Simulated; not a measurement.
# Tl8Mg2, PBE: a self-consistent calculation at fixed positions

Program: an electronic-structure code (development build), plane waves with its own PAW datasets. The cell is a known structure type with other elements put in, then strained and with its atoms displaced. It was generated, and needn't be a real material.

## Input

Lengths are in Å, energies in eV and positions fractional. Keys for the starting density, mixing and convergence are left out.

```yaml
crystal:
  lattice:
    - [5.980415, 0.024663, 0.030109]
    - [0.02438, 5.945104, 0.017155]
    - [-1.273898, 0.019668, 8.672749]
  atoms:
    - { symbol: Tl, position: [0.745395, 0.280642, 0.761005] }
    - { symbol: Tl, position: [0.23155, 0.787572, 0.738409] }
    - { symbol: Tl, position: [0.252632, 0.709311, 0.241395] }
    - { symbol: Tl, position: [0.737804, 0.219596, 0.226634] }
    - { symbol: Tl, position: [0.608417, 0.89641, 0.427904] }
    - { symbol: Tl, position: [0.414875, 0.396709, 0.08105] }
    - { symbol: Tl, position: [0.412208, 0.09724, 0.624459] }
    - { symbol: Tl, position: [0.60786, 0.586004, 0.893372] }
    - { symbol: Mg, position: [0.001305, 0.020459, 0.991248] }
    - { symbol: Mg, position: [0.972481, 0.497812, 0.512305] }
kpoints:
  mp_grid: { grid: [3, 3, 2], shift: [0.0, 0.0, 0.0] }
magnetization:
  spin_polarized: false
scf:
  occupations: { method: fermi_dirac }
  lower_state_search: "off"
hamiltonian:
  pseudopotentials: { kind: paw }
  xc: pbe
basis:
  ecutwfc: 420
```

## Result

- Free energy: -95389.4690 eV per cell, -9538.9469 eV per atom (its zero depends on the PAW datasets)
- Energy extrapolated to zero smearing: -95389.3825 eV per cell
- Valence electrons: 124
- k-points at the start of the run: 10
- Spin: not polarised

Electrons near each atom are the smooth valence density's integral over a sphere (radii in Å: Tl 1.40, Mg 1.40). The spheres may overlap, only waves up to 11 Å⁻¹ are summed, and the values aren't ionic charges.

| Atom | Electrons |
|---|---|
| Tl 1 | 11.71 |
| Tl 2 | 11.52 |
| Tl 3 | 11.38 |
| Tl 4 | 11.50 |
| Tl 5 | 11.48 |
| Tl 6 | 11.75 |
| Tl 7 | 11.74 |
| Tl 8 | 11.73 |
| Mg 9 | 8.81 |
| Mg 10 | 8.76 |

Long-wave Fourier components of the smooth valence density, as its integral over the cell times exp(-iG·r), in electrons:

| h k l | d, Å | Re | Im |
|---|---|---|---|
| 0 0 1 | 8.679 | 2.92 | 6.11 |
| 0 1 0 | 5.945 | -0.70 | -2.13 |
| 1 0 0 | 5.921 | -17.8 | 3.89 |
| 1 0 -1 | 5.246 | -0.46 | -0.32 |
| 0 1 1 | 4.918 | -9.43 | -4.18 |
| 0 1 -1 | 4.892 | -10.7 | -7.58 |
| 1 0 1 | 4.600 | -0.84 | -0.95 |
| 0 0 2 | 4.340 | -7.80 | -4.97 |
| 1 1 0 | 4.214 | 24.3 | 0.14 |
| 1 -1 0 | 4.177 | -22.9 | -3.76 |
| 1 1 -1 | 3.942 | 20.6 | 2.62 |
| 1 -1 -1 | 3.925 | 14.5 | -0.86 |
| 1 0 -2 | 3.761 | 23.8 | 2.21 |
| 1 1 1 | 3.656 | 49.7 | -0.88 |

This state isn't known to be the ground state.
